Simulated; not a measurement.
# Cu8Pb, PBE: a self-consistent calculation at fixed positions

Program: an electronic-structure code (development build), plane waves with its own PAW datasets. The system is an isolated atom, molecule or cluster in a periodic box.

## Input

Lengths are in Å, energies in eV and positions fractional. Keys for the starting density, mixing and convergence are left out.

```yaml
crystal:
  lattice:
    - [14.217794, 0.0, 0.0]
    - [0.0, 14.463673, 0.0]
    - [0.0, 0.0, 15.058086]
  atoms:
    - { symbol: Cu, position: [0.466278908, 0.677234317, 0.41311222] }
    - { symbol: Cu, position: [0.656053405, 0.418551386, 0.419408566] }
    - { symbol: Cu, position: [0.328347506, 0.388461401, 0.475261915] }
    - { symbol: Cu, position: [0.472988487, 0.47547056, 0.310024602] }
    - { symbol: Cu, position: [0.532569399, 0.532737917, 0.689975398] }
    - { symbol: Cu, position: [0.671652494, 0.620612766, 0.516651664] }
    - { symbol: Cu, position: [0.333752036, 0.592579727, 0.575247511] }
    - { symbol: Cu, position: [0.528592969, 0.322765683, 0.581474323] }
    - { symbol: Pb, position: [0.500447856, 0.494713308, 0.493443581] }
kpoints:
  mp_grid: { grid: [1, 1, 1], shift: [0.0, 0.0, 0.0] }
magnetization:
  spin_polarized: false
scf:
  occupations: { method: fermi_dirac }
  lower_state_search: "off"
hamiltonian:
  pseudopotentials: { kind: paw }
  xc: pbe
basis:
  ecutwfc: 420
```

## Result

- Free energy: -64888.9135 eV per cell, -7209.8793 eV per atom (its zero depends on the PAW datasets)
- Energy extrapolated to zero smearing: -64888.7201 eV per cell
- Valence electrons: 166
- k-points at the start of the run: 1
- Spin: not polarised

Electrons near each atom are the smooth valence density's integral over a sphere (radii in Å: Cu 1.40, Pb 1.40). The spheres may overlap, only waves up to 11 Å⁻¹ are summed, and the values aren't ionic charges.

| Atom | Electrons |
|---|---|
| Cu 1 | 17.93 |
| Cu 2 | 18.00 |
| Cu 3 | 17.95 |
| Cu 4 | 17.98 |
| Cu 5 | 17.92 |
| Cu 6 | 17.93 |
| Cu 7 | 17.92 |
| Cu 8 | 17.96 |
| Pb 9 | 11.98 |

Long-wave Fourier components of the smooth valence density, as its integral over the cell times exp(-iG·r), in electrons:

| h k l | d, Å | Re | Im |
|---|---|---|---|
| 0 0 1 | 15.058 | -130 | -2.60 |
| 0 1 0 | 14.464 | -127 | 2.42 |
| 1 0 0 | 14.218 | -125 | -0.55 |
| 0 1 1 | 10.431 | 94.3 | 0.89 |
| 0 1 -1 | 10.431 | 97.5 | -4.11 |
| 1 0 1 | 10.338 | 93.0 | 3.20 |
| 1 0 -1 | 10.338 | 92.0 | -1.46 |
| 1 1 0 | 10.139 | 94.3 | -0.58 |
| 1 -1 0 | 10.139 | 94.8 | 1.00 |
| 1 1 1 | 8.410 | -70.3 | -2.55 |
| 1 1 -1 | 8.410 | -59.2 | 1.41 |
| 1 -1 1 | 8.410 | -66.2 | -3.07 |
| 1 -1 -1 | 8.410 | -71.2 | 1.62 |
| 0 0 2 | 7.529 | 58.9 | 4.08 |

This state isn't known to be the ground state.
